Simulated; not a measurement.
# PuN, PBE: a self-consistent calculation at fixed positions

Program: an electronic-structure code (development build), plane waves with its own PAW datasets. The cell is a known structure type with other elements put in, at an estimated volume. It was generated, and needn't be a real material.

## Input

Lengths are in Å, energies in eV and positions fractional. Keys for the starting density, mixing and convergence are left out.

```yaml
crystal:
  lattice:
    - [0.0, 2.50716107, 2.50716107]
    - [2.50716107, 0.0, 2.50716107]
    - [2.50716107, 2.50716107, 0.0]
  atoms:
    - { symbol: Pu, position: [0.0, 0.0, 0.0], spin: 5.0 }
    - { symbol: "N", position: [0.5, 0.5, 0.5] }
kpoints:
  mp_grid: { grid: [6, 6, 6], shift: [0.0, 0.0, 0.0] }
magnetization:
  spin_polarized: true
scf:
  occupations: { method: fermi_dirac, width: 0.0234 }
hamiltonian:
  pseudopotentials: { kind: paw }
  xc: pbe
basis:
  ecutwfc: 420
```

## Result

- Free energy: -15458.2718 eV per cell, -7729.1359 eV per atom (its zero depends on the PAW datasets)
- Energy extrapolated to zero smearing: -15458.2670 eV per cell
- Valence electrons: 21
- k-points at the start of the run: 16
- Spin: collinear
- Total spin moment of the cell: about 4.9 μB

Electrons near each atom are the smooth valence density's integral over a sphere (radii in Å: Pu 1.40, N 1.02). The spheres may overlap, only waves up to 11 Å⁻¹ are summed, and the values aren't ionic charges. The spin moments are the program's own, from other spheres that don't overlap.

| Atom | Electrons | Spin moment, μB |
|---|---|---|
| Pu 1 | 13.33 | 4.34 |
| N 2 | 4.81 | -0.25 |

Long-wave Fourier components of the smooth valence density, as the integral over the cell of the density times exp(-iG·r), in electrons:

| h k l | d, Å | Re | Im |
|---|---|---|---|
| 0 0 1 | 2.895 | 3.73 | 0.00 |
| 0 1 0 | 2.895 | 3.73 | 0.00 |
| 1 0 0 | 2.895 | 3.73 | 0.00 |
| 1 1 1 | 2.895 | 3.73 | 0.00 |
| 0 1 1 | 2.507 | 8.58 | 0.00 |
| 1 0 1 | 2.507 | 8.58 | 0.00 |
| 1 1 0 | 2.507 | 8.58 | 0.00 |
| 0 1 -1 | 1.773 | 3.95 | 0.00 |
| 1 0 -1 | 1.773 | 3.95 | 0.00 |
| 1 1 2 | 1.773 | 3.95 | 0.00 |
| 1 2 1 | 1.773 | 3.95 | 0.00 |
| 1 -1 0 | 1.773 | 3.95 | 0.00 |
| 2 1 1 | 1.773 | 3.95 | 0.00 |
| 0 1 2 | 1.512 | 0.19 | 0.00 |

This state isn't known to be the ground state. An open f shell has many self-consistent states, and a run often ends in a higher one.
